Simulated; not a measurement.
# K4F10Sb2, PBE: a self-consistent calculation at fixed positions

Program: an electronic-structure code (development build), plane waves with its own PAW datasets. The cell is strained, with displaced atoms. It was generated, and needn't be a real material.

## Input

Lengths are in Å, energies in eV and positions fractional. Keys for the starting density, mixing and convergence are left out.

```yaml
crystal:
  lattice:
    - [6.400198, -0.112579, 0.013962]
    - [3.323183, -6.814992, 0.136378]
    - [-0.01451, 0.123002, -6.511174]
  atoms:
    - { symbol: K, position: [0.760412, 0.48845, 0.738685] }
    - { symbol: K, position: [0.248186, 0.505875, 0.243215] }
    - { symbol: F, position: [0.357105, 0.758196, 0.975751] }
    - { symbol: F, position: [0.643495, 0.234736, 0.476848] }
    - { symbol: F, position: [0.122772, 0.229471, 0.041496] }
    - { symbol: F, position: [0.901361, 0.751965, 0.54061] }
    - { symbol: F, position: [0.648864, 0.23329, 0.035544] }
    - { symbol: F, position: [0.34139, 0.762185, 0.528588] }
    - { symbol: F, position: [0.880499, 0.7672, 0.963094] }
    - { symbol: F, position: [0.112961, 0.238866, 0.462794] }
    - { symbol: F, position: [0.229973, 0.5363, 0.747806] }
    - { symbol: F, position: [0.760252, 0.447996, 0.257393] }
    - { symbol: K, position: [0.569379, 0.852748, 0.246608] }
    - { symbol: K, position: [0.421571, 0.132227, 0.744545] }
    - { symbol: Sb, position: [0.082045, 0.815235, 0.733705] }
    - { symbol: Sb, position: [0.910525, 0.173956, 0.242946] }
kpoints:
  mp_grid: { grid: [3, 3, 3], shift: [0.5, 0.5, 0.5] }
magnetization:
  spin_polarized: false
scf:
  occupations: { method: fermi_dirac }
  lower_state_search: "off"
hamiltonian:
  pseudopotentials: { kind: paw }
  xc: pbe
basis:
  ecutwfc: 420
```

## Result

- Free energy: -27217.1231 eV per cell, -1701.0702 eV per atom (its zero depends on the PAW datasets)
- Energy extrapolated to zero smearing: -27217.1231 eV per cell
- Valence electrons: 136
- k-points at the start of the run: 14
- Spin: not polarised

Electrons near each atom are the smooth valence density's integral over a sphere (radii in Å: K 1.40, F 0.96, Sb 1.40). The spheres may overlap, only waves up to 11 Å⁻¹ are summed, and the values aren't ionic charges.

| Atom | Electrons |
|---|---|
| K 1 | 7.80 |
| K 2 | 7.81 |
| F 3 | 6.69 |
| F 4 | 6.69 |
| F 5 | 6.72 |
| F 6 | 6.78 |
| F 7 | 6.72 |
| F 8 | 6.73 |
| F 9 | 6.71 |
| F 10 | 6.71 |
| F 11 | 6.77 |
| F 12 | 6.80 |
| K 13 | 7.85 |
| K 14 | 7.85 |
| Sb 15 | 13.58 |
| Sb 16 | 13.46 |

Long-wave Fourier components of the smooth valence density, as the integral over the cell of the density times exp(-iG·r), in electrons:

| h k l | d, Å | Re | Im |
|---|---|---|---|
| 0 1 0 | 6.752 | -2.91 | -0.03 |
| 0 0 1 | 6.508 | -1.44 | -0.35 |
| 1 1 0 | 5.863 | 14.2 | 1.12 |
| 1 0 0 | 5.703 | 14.2 | -0.71 |
| 0 1 -1 | 4.777 | 24.8 | -0.09 |
| 0 1 1 | 4.599 | -22.3 | -1.30 |
| 1 1 -1 | 4.399 | 17.9 | 1.51 |
| 1 0 1 | 4.317 | 14.5 | 2.19 |
| 1 1 1 | 4.314 | -19.6 | -2.94 |
| 1 0 -1 | 4.262 | -17.6 | -0.60 |
| 1 2 0 | 3.745 | -15.1 | -0.67 |
| 1 -1 0 | 3.621 | -13.0 | -0.48 |
| 0 2 0 | 3.376 | -38.6 | -1.36 |
| 1 2 -1 | 3.294 | 29.6 | -0.64 |

This state isn't known to be the ground state.
